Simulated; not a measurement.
# Cd6Lu2, a composed functional: a self-consistent calculation at fixed positions

Program: an electronic-structure code (development build), plane waves with its own PAW datasets. The cell matches entry 1524111 of the Crystallography Open Database, at 0.989 times its volume per atom.

## Input

Lengths are in Å, energies in eV and positions fractional. Keys for the starting density, mixing and convergence are left out.

```yaml
crystal:
  lattice:
    - [3.557147, 5.239568, 0.0]
    - [3.557147, -5.239568, 0.0]
    - [0.0, 0.0, -4.753823]
  atoms:
    - { symbol: Cd, position: [0.3079, 0.1179, 0.75] }
    - { symbol: Cd, position: [0.6921, 0.8821, 0.25] }
    - { symbol: Cd, position: [0.1179, 0.3079, 0.25] }
    - { symbol: Cd, position: [0.8821, 0.6921, 0.75] }
    - { symbol: Lu, position: [0.3679, 0.6321, 0.75] }
    - { symbol: Lu, position: [0.6321, 0.3679, 0.25] }
    - { symbol: Cd, position: [0.8249, 0.1751, 0.75] }
    - { symbol: Cd, position: [0.1751, 0.8249, 0.25] }
kpoints:
  mp_grid: { grid: [2, 2, 3], shift: [0, 0, 0] }
magnetization:
  spin_polarized: false
scf:
  occupations: { method: fermi_dirac }
hamiltonian:
  pseudopotentials: { kind: paw }
  xc:
    exchange: pbe
    correlation: pbe
    exx: { coeff: 0.202, omega: 0.285 }
basis:
  ecutwfc: 420
```

## Result

The hybrid ran on the mesh above. Its free energy and density were then corrected to a 3×3×4 mesh, by adding the change that a PBE run showed between the two meshes.

- Free energy: -79010.7551 eV per cell, -9876.3444 eV per atom (its zero depends on the PAW datasets)
- Valence electrons: 170
- k-points at the start of the run: 6
- Spin: not polarised

Electrons near each atom are the smooth valence density's integral over a sphere (radii in Å: Cd 1.40, Lu 1.40). The spheres may overlap, only waves up to 11 Å⁻¹ are summed, and the values aren't ionic charges.

| Atom | Electrons |
|---|---|
| Cd 1 | 18.85 |
| Cd 2 | 18.85 |
| Cd 3 | 18.85 |
| Cd 4 | 18.85 |
| Lu 5 | 22.78 |
| Lu 6 | 22.78 |
| Cd 7 | 18.83 |
| Cd 8 | 18.83 |

Long-wave Fourier components of the smooth valence density, as its integral over the cell times exp(-iG·r), in electrons:

| h k l | d, Å | Re | Im |
|---|---|---|---|
| 0 1 0 | 5.886 | -0.21 | 0.00 |
| 1 0 0 | 5.886 | -0.21 | 0.00 |
| 1 -1 0 | 5.240 | 1.26 | 0.00 |
| 0 1 1 | 3.698 | -8.87 | 0.00 |
| 0 1 -1 | 3.698 | 8.87 | 0.00 |
| 1 0 1 | 3.698 | 8.87 | 0.00 |
| 1 0 -1 | 3.698 | -8.87 | 0.00 |
| 1 1 0 | 3.557 | 13.9 | 0.00 |
| 1 -1 1 | 3.521 | -5.80 | 0.00 |
| 1 -1 -1 | 3.521 | 5.80 | 0.00 |
| 1 -2 0 | 3.135 | -2.41 | 0.00 |
| 2 -1 0 | 3.135 | -2.41 | 0.00 |
| 0 2 0 | 2.943 | -36.2 | 0.00 |
| 2 0 0 | 2.943 | -36.2 | 0.00 |

This state isn't known to be the ground state.
